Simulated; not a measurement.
# P4Nb4Zr4, PBE: a self-consistent calculation at fixed positions

Program: an electronic-structure code (development build), plane waves with its own PAW datasets. The cell matches entry 1541205 of the Crystallography Open Database, at 1.012 times its volume per atom.

## Input

Lengths are in Å, energies in eV and positions fractional. Keys for the starting density, mixing and convergence are left out.

```yaml
crystal:
  lattice:
    - [6.913835, 0.0, 0.0]
    - [0.0, 3.584981, 0.0]
    - [0.0, 0.0, 8.370578]
  atoms:
    - { symbol: P, position: [0.2622, 0.25, 0.6426] }
    - { symbol: P, position: [0.2378, 0.75, 0.1426] }
    - { symbol: P, position: [0.7622, 0.25, 0.8574] }
    - { symbol: P, position: [0.7378, 0.75, 0.3574] }
    - { symbol: Nb, position: [0.13994, 0.25, 0.93965] }
    - { symbol: Nb, position: [0.36006, 0.75, 0.43965] }
    - { symbol: Nb, position: [0.63994, 0.25, 0.56035] }
    - { symbol: Nb, position: [0.86006, 0.75, 0.06035] }
    - { symbol: Zr, position: [0.0332, 0.25, 0.33141] }
    - { symbol: Zr, position: [0.4668, 0.75, 0.83141] }
    - { symbol: Zr, position: [0.5332, 0.25, 0.16859] }
    - { symbol: Zr, position: [0.9668, 0.75, 0.66859] }
kpoints:
  mp_grid: { grid: [3, 5, 2], shift: [0.0, 0.5, 0.5] }
magnetization:
  spin_polarized: false
scf:
  occupations: { method: fermi_dirac }
  lower_state_search: "off"
hamiltonian:
  pseudopotentials: { kind: paw }
  xc: pbe
basis:
  ecutwfc: 420
```

## Result

- Free energy: -37980.6638 eV per cell, -3165.0553 eV per atom (its zero depends on the PAW datasets)
- Energy extrapolated to zero smearing: -37980.5652 eV per cell
- Valence electrons: 120
- k-points at the start of the run: 6
- Spin: not polarised

Electrons near each atom are the smooth valence density's integral over a sphere (radii in Å: P 1.39, Nb 1.40, Zr 1.40). The spheres may overlap, only waves up to 11 Å⁻¹ are summed, and the values aren't ionic charges.

| Atom | Electrons |
|---|---|
| P 1 | 4.94 |
| P 2 | 4.94 |
| P 3 | 4.94 |
| P 4 | 4.94 |
| Nb 5 | 11.54 |
| Nb 6 | 11.54 |
| Nb 7 | 11.54 |
| Nb 8 | 11.54 |
| Zr 9 | 10.11 |
| Zr 10 | 10.11 |
| Zr 11 | 10.11 |
| Zr 12 | 10.11 |

Long-wave Fourier components of the smooth valence density, as its integral over the cell times exp(-iG·r), in electrons:

| h k l | d, Å | Re | Im |
|---|---|---|---|
| 1 0 1 | 5.331 | 7.43 | 0.00 |
| 1 0 -1 | 5.331 | 7.43 | 0.00 |
| 0 0 2 | 4.185 | 7.11 | 0.00 |
| 1 0 2 | 3.580 | 12.8 | 0.00 |
| 1 0 -2 | 3.580 | -12.8 | 0.00 |
| 2 0 0 | 3.457 | 10.2 | 0.00 |
| 0 1 1 | 3.296 | -5.13 | 0.00 |
| 0 1 -1 | 3.296 | 5.13 | 0.00 |
| 2 0 1 | 3.195 | 0.60 | 0.00 |
| 2 0 -1 | 3.195 | -0.60 | 0.00 |
| 1 1 1 | 2.975 | -12.6 | 0.00 |
| 1 1 -1 | 2.975 | -12.6 | 0.00 |
| 1 -1 1 | 2.975 | 12.6 | 0.00 |
| 1 -1 -1 | 2.975 | 12.6 | 0.00 |

This state isn't known to be the ground state.
